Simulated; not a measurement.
# Au4Sr4Sb4Pd, r2SCAN: a self-consistent calculation at fixed positions

Program: an electronic-structure code (development build), plane waves with its own PAW datasets. The cell is a crystal's, with a point defect. It was generated, and needn't be a real material.

## Input

Lengths are in Å, energies in eV and positions fractional. Keys for the starting density, mixing and convergence are left out.

```yaml
crystal:
  lattice:
    - [6.974153, 3.933217, -0.071078]
    - [-2.449797, 4.149861, 0.058506]
    - [2.141582, 4.097656, 8.689541]
  atoms:
    - { symbol: Au, position: [0.995055, 0.987412, 0.004365] }
    - { symbol: Au, position: [0.490508, 0.497463, 0.002932] }
    - { symbol: Au, position: [0.247342, 0.235877, 0.506516] }
    - { symbol: Au, position: [0.750765, 0.766628, 0.499623] }
    - { symbol: Sr, position: [0.056257, 0.389165, 0.256176] }
    - { symbol: Sr, position: [0.545359, 0.86531, 0.252599] }
    - { symbol: Sr, position: [0.457829, 0.126337, 0.755214] }
    - { symbol: Sr, position: [0.966938, 0.635982, 0.739778] }
    - { symbol: Sb, position: [0.290114, 0.632165, 0.747626] }
    - { symbol: Sb, position: [0.786843, 0.13305, 0.751774] }
    - { symbol: Sb, position: [0.210286, 0.872482, 0.251158] }
    - { symbol: Sb, position: [0.721736, 0.372362, 0.247731] }
    - { symbol: Pd, position: [0.981677, 0.374567, 0.534377] }
kpoints:
  mp_grid: { grid: [3, 4, 2], shift: [0.0, 0.5, 0.0] }
magnetization:
  spin_polarized: false
scf:
  occupations: { method: gaussian, width: 0.0295 }
  lower_state_search: "off"
hamiltonian:
  pseudopotentials: { kind: paw }
  xc: r2scan
basis:
  ecutwfc: 500
```

## Result

- Free energy: -99849.2942 eV per cell, -7680.7149 eV per atom (its zero depends on the PAW datasets)
- Energy extrapolated to zero smearing: -99849.2930 eV per cell
- Valence electrons: 194
- k-points at the start of the run: 12
- Spin: not polarised

Electrons near each atom are the smooth valence density's integral over a sphere (radii in Å: Au 1.40, Sr 1.40, Sb 1.40, Pd 1.40). The spheres may overlap, only waves up to 11 Å⁻¹ are summed, and the values aren't ionic charges.

| Atom | Electrons |
|---|---|
| Au 1 | 17.68 |
| Au 2 | 17.70 |
| Au 3 | 18.09 |
| Au 4 | 17.74 |
| Sr 5 | 8.47 |
| Sr 6 | 8.28 |
| Sr 7 | 8.32 |
| Sr 8 | 8.40 |
| Sb 9 | 13.30 |
| Sb 10 | 13.82 |
| Sb 11 | 13.33 |
| Sb 12 | 13.26 |
| Pd 13 | 18.32 |

Long-wave Fourier components of the smooth valence density, as its integral over the cell times exp(-iG·r), in electrons:

| h k l | d, Å | Re | Im |
|---|---|---|---|
| 0 0 1 | 8.693 | -17.3 | 3.48 |
| 1 0 0 | 7.319 | 17.6 | 0.66 |
| 1 0 1 | 7.223 | -17.0 | 0.56 |
| 1 0 -1 | 4.733 | -16.0 | -3.92 |
| 0 1 1 | 4.671 | 11.2 | 9.11 |
| 1 0 2 | 4.656 | 13.0 | -5.45 |
| 0 1 0 | 4.613 | -8.07 | -8.58 |
| 0 0 2 | 4.346 | 0.93 | -8.54 |
| 1 -1 0 | 4.163 | 10.7 | 9.35 |
| 1 1 1 | 4.092 | 35.1 | 11.8 |
| 2 0 1 | 4.002 | 11.1 | 3.21 |
| 1 -1 -1 | 3.800 | 27.0 | -6.17 |
| 0 1 2 | 3.750 | -9.74 | -3.71 |
| 1 1 2 | 3.720 | -27.7 | -4.47 |

This state isn't known to be the ground state.
